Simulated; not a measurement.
# Mn3Rh3P3, r2SCANh: a self-consistent calculation at fixed positions

Program: an electronic-structure code (development build), plane waves with its own PAW datasets. The cell is a known structure type with other elements put in, at an estimated volume. It was generated, and needn't be a real material.

## Input

Lengths are in Å, energies in eV and positions fractional. Keys for the starting density, mixing and convergence are left out.

```yaml
crystal:
  lattice:
    - [6.312868, 0.0, 0.0]
    - [-3.156434, 5.467107, 0.0]
    - [0.0, 0.0, 3.617092]
  atoms:
    - { symbol: Mn, position: [0.58, 0.0, 0.5] }
    - { symbol: Mn, position: [0.42, 0.42, 0.5] }
    - { symbol: Mn, position: [0.0, 0.58, 0.5] }
    - { symbol: Rh, position: [0.255, 0.0, 0.0] }
    - { symbol: Rh, position: [0.745, 0.745, 0.0] }
    - { symbol: Rh, position: [0.0, 0.255, 0.0] }
    - { symbol: P, position: [0.0, 0.0, 0.5] }
    - { symbol: P, position: [0.3333, 0.6667, 0.0] }
    - { symbol: P, position: [0.6667, 0.3333, 0.0] }
kpoints:
  mp_grid: { grid: [2, 2, 3], shift: [0, 0, 0] }
magnetization:
  spin_polarized: false
scf:
  occupations: { method: gaussian, width: 0.0939 }
hamiltonian:
  pseudopotentials: { kind: paw }
  xc: r2scanh
basis:
  ecutwfc: 500
```

## Result

The hybrid ran on the mesh above. Its free energy and density were then corrected to a 4×4×5 mesh, by adding the change that an r2SCAN run showed between the two meshes.

- Free energy: -33229.2594 eV per cell, -3692.1399 eV per atom (its zero depends on the PAW datasets)
- Valence electrons: 111
- k-points at the start of the run: 6
- Spin: not polarised

Electrons near each atom are the smooth valence density's integral over a sphere (radii in Å: Mn 1.40, Rh 1.40, P 1.39). The spheres may overlap, only waves up to 11 Å⁻¹ are summed, and the values aren't ionic charges.

| Atom | Electrons |
|---|---|
| Mn 1 | 14.35 |
| Mn 2 | 14.34 |
| Mn 3 | 14.35 |
| Rh 4 | 16.60 |
| Rh 5 | 16.61 |
| Rh 6 | 16.60 |
| P 7 | 5.12 |
| P 8 | 4.92 |
| P 9 | 4.92 |

Long-wave Fourier components of the smooth valence density, as its integral over the cell times exp(-iG·r), in electrons:

| h k l | d, Å | Re | Im |
|---|---|---|---|
| 1 0 0 | 5.467 | 3.73 | 0.01 |
| 0 1 0 | 5.467 | 3.73 | 0.01 |
| 1 -1 0 | 5.467 | 3.74 | 0.00 |
| 0 0 1 | 3.617 | 4.75 | 0.00 |
| 1 1 0 | 3.156 | -19.2 | -3.65 |
| 2 -1 0 | 3.156 | -19.2 | 3.68 |
| 1 -2 0 | 3.156 | -19.2 | -3.68 |
| 0 1 1 | 3.017 | 14.4 | 0.00 |
| 0 1 -1 | 3.017 | 14.4 | 0.00 |
| 1 0 1 | 3.017 | 14.4 | 0.00 |
| 1 0 -1 | 3.017 | 14.4 | 0.00 |
| 1 -1 1 | 3.017 | 14.4 | 0.00 |
| 1 -1 -1 | 3.017 | 14.4 | 0.00 |
| 2 0 0 | 2.734 | 10.4 | -0.01 |

This state isn't known to be the ground state.
